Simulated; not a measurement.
# Eu2I2Se2F2, r2SCAN: a self-consistent calculation at fixed positions

Program: an electronic-structure code (development build), plane waves with its own PAW datasets. The cell is a known structure type with other elements put in, then strained and with its atoms displaced. It was generated, and needn't be a real material.

## Input

Lengths are in Å, energies in eV and positions fractional. Keys for the starting density, mixing and convergence are left out.

```yaml
crystal:
  lattice:
    - [4.420791, -0.043706, 0.03187]
    - [-0.043706, 4.46551, 0.012326]
    - [0.070719, 0.027351, 9.877513]
  atoms:
    - { symbol: Eu, position: [0.317872, 0.228943, 0.343047] }
    - { symbol: Eu, position: [0.806264, 0.732312, 0.658331] }
    - { symbol: I, position: [0.805461, 0.227748, 0.994088] }
    - { symbol: I, position: [0.321627, 0.771531, 0.995446] }
    - { symbol: Se, position: [0.684665, 0.754311, 0.18887] }
    - { symbol: Se, position: [0.220346, 0.250847, 0.819286] }
    - { symbol: F, position: [0.778638, 0.308375, 0.513989] }
    - { symbol: F, position: [0.272691, 0.836275, 0.507857] }
kpoints:
  mp_grid: { grid: [4, 4, 2], shift: [0.5, 0.5, 0.0] }
magnetization:
  spin_polarized: false
scf:
  occupations: { method: fermi_dirac }
  lower_state_search: standard
hamiltonian:
  pseudopotentials: { kind: paw }
  xc: r2scan
basis:
  ecutwfc: 500
```

## Result

- Free energy: -45181.5234 eV per cell, -5647.6904 eV per atom (its zero depends on the PAW datasets)
- Energy extrapolated to zero smearing: -45181.3450 eV per cell
- Valence electrons: 114
- k-points at the start of the run: 16
- Spin: not polarised

Electrons near each atom are the smooth valence density's integral over a sphere (radii in Å: Eu 1.40, I 1.40, Se 1.40, F 0.96). The spheres may overlap, only waves up to 11 Å⁻¹ are summed, and the values aren't ionic charges.

| Atom | Electrons |
|---|---|
| Eu 1 | 14.61 |
| Eu 2 | 14.60 |
| I 3 | 15.23 |
| I 4 | 15.22 |
| Se 5 | 15.16 |
| Se 6 | 15.17 |
| F 7 | 6.70 |
| F 8 | 6.71 |

Long-wave Fourier components of the smooth valence density, as its integral over the cell times exp(-iG·r), in electrons:

| h k l | d, Å | Re | Im |
|---|---|---|---|
| 0 0 1 | 9.877 | 13.3 | 1.75 |
| 0 0 2 | 4.938 | 10.8 | 1.06 |
| 0 1 0 | 4.465 | 5.13 | -0.44 |
| 1 0 0 | 4.420 | -4.66 | -0.03 |
| 0 1 1 | 4.077 | 6.48 | -2.79 |
| 0 1 -1 | 4.060 | -1.78 | 2.68 |
| 1 0 1 | 4.056 | 1.77 | 14.2 |
| 1 0 -1 | 4.013 | -5.40 | -15.0 |
| 0 1 2 | 3.321 | 39.3 | 0.90 |
| 1 0 2 | 3.317 | 35.4 | -3.05 |
| 0 1 -2 | 3.303 | -31.9 | -3.74 |
| 0 0 3 | 3.292 | 9.29 | 5.95 |
| 1 0 -2 | 3.270 | -32.3 | 2.54 |
| 1 -1 0 | 3.172 | 8.76 | 1.97 |

This state isn't known to be the ground state.
